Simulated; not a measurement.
# Ge2Hf2S2Si2Se2Zr2, a composed functional: a self-consistent calculation at fixed positions

Program: an electronic-structure code (development build), plane waves with its own PAW datasets. The cell is a stack of two films. It was generated, and needn't be a real material.

## Input

Lengths are in Å, energies in eV and positions fractional. Keys for the starting density, mixing and convergence are left out.

```yaml
crystal:
  lattice:
    - [3.591951, -0.000862, -0.016427]
    - [-0.001943, 8.126165, 2.2e-05]
    - [-0.035131, 2.1e-05, 7.757321]
  atoms:
    - { symbol: Ge, position: [0.360367, 0.514174, 0.089049] }
    - { symbol: Ge, position: [0.815084, 0.511953, 0.307736] }
    - { symbol: Hf, position: [0.805315, 0.819477, 0.127697] }
    - { symbol: Hf, position: [0.297297, 0.235792, 0.315866] }
    - { symbol: S, position: [0.796394, 0.182255, 0.083832] }
    - { symbol: S, position: [0.380876, 0.897975, 0.363488] }
    - { symbol: Si, position: [0.573193, 0.401841, 0.864823] }
    - { symbol: Si, position: [0.17924, 0.402103, 0.58345] }
    - { symbol: Se, position: [0.711709, 0.045702, 0.589624] }
    - { symbol: Se, position: [0.119471, 0.780379, 0.863781] }
    - { symbol: Zr, position: [0.571601, 0.708072, 0.620036] }
    - { symbol: Zr, position: [0.010494, 0.158845, 0.824238] }
kpoints:
  mp_grid: { grid: [5, 3, 3], shift: [0.5, 0.5, 0.0] }
magnetization:
  spin_polarized: false
scf:
  occupations: { method: fermi_dirac }
  lower_state_search: "off"
hamiltonian:
  pseudopotentials: { kind: paw }
  xc: { exchange: r2scan, correlation: pbesol }
basis:
  ecutwfc: 500
```

## Result

- Free energy: -62582.6893 eV per cell, -5215.2241 eV per atom (its zero depends on the PAW datasets)
- Energy extrapolated to zero smearing: -62582.6292 eV per cell
- Valence electrons: 156
- k-points at the start of the run: 23
- Spin: not polarised

Electrons near each atom are the smooth valence density's integral over a sphere (radii in Å: Ge 1.40, Hf 1.40, S 1.32, Si 1.40, Se 1.40, Zr 1.40). The spheres may overlap, only waves up to 11 Å⁻¹ are summed, and the values aren't ionic charges.

| Atom | Electrons |
|---|---|
| Ge 1 | 13.43 |
| Ge 2 | 13.22 |
| Hf 3 | 23.96 |
| Hf 4 | 23.98 |
| S 5 | 5.81 |
| S 6 | 5.61 |
| Si 7 | 3.72 |
| Si 8 | 3.40 |
| Se 9 | 15.47 |
| Se 10 | 15.45 |
| Zr 11 | 9.95 |
| Zr 12 | 10.58 |

Long-wave Fourier components of the smooth valence density, as its integral over the cell times exp(-iG·r), in electrons:

| h k l | d, Å | Re | Im |
|---|---|---|---|
| 0 1 0 | 8.126 | 7.38 | 6.15 |
| 0 0 1 | 7.757 | 8.09 | -25.2 |
| 0 1 1 | 5.611 | -16.0 | 35.7 |
| 0 1 -1 | 5.611 | 3.64 | 6.19 |
| 0 2 0 | 4.063 | -22.4 | -0.32 |
| 0 0 2 | 3.878 | -16.3 | -7.51 |
| 0 2 1 | 3.599 | 1.11 | 16.1 |
| 0 2 -1 | 3.599 | -24.1 | 12.0 |
| 1 0 0 | 3.592 | 2.84 | 7.50 |
| 0 1 2 | 3.500 | 27.6 | 4.29 |
| 0 1 -2 | 3.500 | -19.8 | 17.1 |
| 1 -1 0 | 3.286 | 29.6 | 5.79 |
| 1 1 0 | 3.285 | -13.9 | 19.5 |
| 1 0 -1 | 3.271 | 16.2 | -9.90 |

This state isn't known to be the ground state.
